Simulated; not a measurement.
# Co2O6La2, PBE: a self-consistent calculation at fixed positions

Program: an electronic-structure code (development build), plane waves with its own PAW datasets. The cell is a known structure type with other elements put in, at an estimated volume. It was generated, and needn't be a real material.

## Input

Lengths are in Å, energies in eV and positions fractional. Keys for the starting density, mixing and convergence are left out.

```yaml
crystal:
  lattice:
    - [3.90297965, 0.0, 0.0]
    - [0.0, 3.90297965, 0.0]
    - [0.0, 0.0, 7.80595931]
  atoms:
    - { symbol: Co, position: [0.0, 0.0, 0.0], spin: 4.0 }
    - { symbol: Co, position: [0.0, 0.0, 0.5], spin: 4.0 }
    - { symbol: O, position: [0.5, 0.0, 0.0] }
    - { symbol: O, position: [0.5, 0.0, 0.5] }
    - { symbol: O, position: [0.0, 0.5, 0.0] }
    - { symbol: O, position: [0.0, 0.5, 0.5] }
    - { symbol: O, position: [0.0, 0.0, 0.25] }
    - { symbol: O, position: [0.0, 0.0, 0.75] }
    - { symbol: La, position: [0.5, 0.5, 0.25] }
    - { symbol: La, position: [0.5, 0.5, 0.75] }
kpoints:
  mp_grid: { grid: [5, 5, 3], shift: [0.0, 0.0, 0.5] }
magnetization:
  spin_polarized: true
scf:
  occupations: { method: fermi_dirac, width: 0.041 }
hamiltonian:
  pseudopotentials: { kind: paw }
  xc: pbe
basis:
  ecutwfc: 420
```

## Result

- Free energy: -26163.9393 eV per cell, -2616.3939 eV per atom (its zero depends on the PAW datasets)
- Energy extrapolated to zero smearing: -26163.9095 eV per cell
- Valence electrons: 92
- k-points at the start of the run: 38 (the crystal's symmetry wasn't imposed)
- Spin: collinear
- Total spin moment of the cell: about 2.6 μB

Electrons near each atom are the smooth valence density's integral over a sphere (radii in Å: Co 1.39, O 0.95, La 1.40). The spheres may overlap, only waves up to 11 Å⁻¹ are summed, and the values aren't ionic charges. The spin moments are the program's own, from other spheres that don't overlap.

| Atom | Electrons | Spin moment, μB |
|---|---|---|
| Co 1 | 17.50 | 1.19 |
| Co 2 | 17.50 | 1.19 |
| O 3 | 5.66 | 0.00 |
| O 4 | 5.66 | 0.00 |
| O 5 | 5.66 | 0.00 |
| O 6 | 5.66 | 0.00 |
| O 7 | 5.66 | 0.03 |
| O 8 | 5.66 | 0.03 |
| La 9 | 8.07 | 0.00 |
| La 10 | 8.07 | 0.00 |

Long-wave Fourier components of the smooth valence density, as its integral over the cell times exp(-iG·r), in electrons:

| h k l | d, Å | Re | Im |
|---|---|---|---|
| 0 0 2 | 3.903 | 26.5 | 0.00 |
| 0 1 0 | 3.903 | 26.4 | 0.00 |
| 1 0 0 | 3.903 | 26.4 | 0.00 |
| 0 1 2 | 2.760 | 22.2 | 0.00 |
| 0 1 -2 | 2.760 | 22.2 | 0.00 |
| 1 0 2 | 2.760 | 22.2 | 0.00 |
| 1 0 -2 | 2.760 | 22.2 | 0.00 |
| 1 1 0 | 2.760 | 22.2 | 0.00 |
| 1 -1 0 | 2.760 | 22.2 | 0.00 |
| 1 1 2 | 2.253 | -4.33 | 0.00 |
| 1 1 -2 | 2.253 | -4.33 | 0.00 |
| 1 -1 2 | 2.253 | -4.33 | 0.00 |
| 1 -1 -2 | 2.253 | -4.33 | 0.00 |
| 0 0 4 | 1.952 | 38.5 | 0.00 |

This state isn't known to be the ground state.
